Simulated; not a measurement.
# IrO2Te2, r2SCAN +U with spin-orbit coupling: a self-consistent calculation at fixed positions

Program: an electronic-structure code (development build), plane waves with its own PAW datasets. The cell is a known structure type with other elements put in, at an estimated volume. It was generated, and needn't be a real material.

## Input

Lengths are in Å, energies in eV and positions fractional. Keys for the starting density, mixing and convergence are left out.

```yaml
crystal:
  lattice:
    - [3.776346, 0.0, 0.0]
    - [-1.888173, 3.270415, 0.0]
    - [0.0, 0.0, 6.682953]
  atoms:
    - { symbol: Ir, position: [0.0, 0.0, 0.0], spin: 1, spin_axis: [0.0, 0.0, 1.0] }
    - { symbol: O, position: [0.3333, 0.6667, 0.62] }
    - { symbol: O, position: [0.6667, 0.3333, 0.38] }
    - { symbol: Te, position: [0.3333, 0.6667, 0.29] }
    - { symbol: Te, position: [0.6667, 0.3333, 0.71] }
kpoints:
  mp_grid: { grid: [6, 6, 3], shift: [0.0, 0.0, 0.5] }
magnetization:
  noncollinear: true
  spin_orbit: true
scf:
  occupations: { method: fermi_dirac, width: 0.0888 }
hamiltonian:
  pseudopotentials: { kind: paw_fr }
  xc: r2scan
  hubbard:
    projectors: all-electron-ortho-atomic
    sites: [{ species: Ir, l: d, u_eff: 1.32 }]
basis:
  ecutwfc: 500
```

## Result

- Free energy: -27019.8721 eV per cell, -5403.9744 eV per atom (its zero depends on the PAW datasets)
- Energy extrapolated to zero smearing: -27019.8328 eV per cell
- Valence electrons: 61
- k-points at the start of the run: 34
- Spin: spinor wavefunctions
- Total spin moment of the cell: about (0.0, 0.0, 0.2) μB

Electrons near each atom are the smooth valence density's integral over a sphere (radii in Å: Ir 1.40, O 0.95, Te 1.40). The spheres may overlap, only waves up to 11 Å⁻¹ are summed, and the values aren't ionic charges. The spin moments are the program's own, under a smooth weight round each atom that overlaps its neighbours', so an atom can show some of a neighbour's spin and they needn't add up to the total.

| Atom | Electrons | Spin moment (x, y, z), μB |
|---|---|---|
| Ir 1 | 15.80 | 0.00, 0.00, 0.14 |
| O 2 | 5.69 | 0.00, 0.00, 0.00 |
| O 3 | 5.69 | 0.00, 0.00, 0.00 |
| Te 4 | 13.96 | 0.00, 0.00, 0.00 |
| Te 5 | 13.96 | 0.00, 0.00, 0.00 |

Eigenvalues of the Hubbard occupation matrices (spin and orbital together):

- Ir 1 5d: 0.66 0.71 0.72 0.73 0.84 0.84 0.91 0.93 0.95 0.96

Long-wave Fourier components of the smooth valence density, as its integral over the cell times exp(-iG·r), in electrons:

| h k l | d, Å | Re | Im |
|---|---|---|---|
| 0 0 1 | 6.683 | 0.12 | 0.00 |
| 0 0 2 | 3.341 | -6.16 | 0.00 |
| 1 0 0 | 3.270 | -3.77 | 0.00 |
| 0 1 0 | 3.270 | -3.77 | 0.00 |
| 1 -1 0 | 3.270 | -3.79 | 0.00 |
| 1 0 1 | 2.938 | 5.20 | 0.00 |
| 1 0 -1 | 2.938 | 25.3 | 0.00 |
| 0 1 1 | 2.938 | 25.3 | 0.00 |
| 0 1 -1 | 2.938 | 5.20 | 0.00 |
| 1 -1 1 | 2.938 | 25.3 | 0.00 |
| 1 -1 -1 | 2.938 | 5.21 | 0.00 |
| 1 0 2 | 2.337 | 13.2 | 0.00 |
| 1 0 -2 | 2.337 | 13.7 | 0.00 |
| 0 1 2 | 2.337 | 13.7 | 0.00 |

This state isn't known to be the ground state.
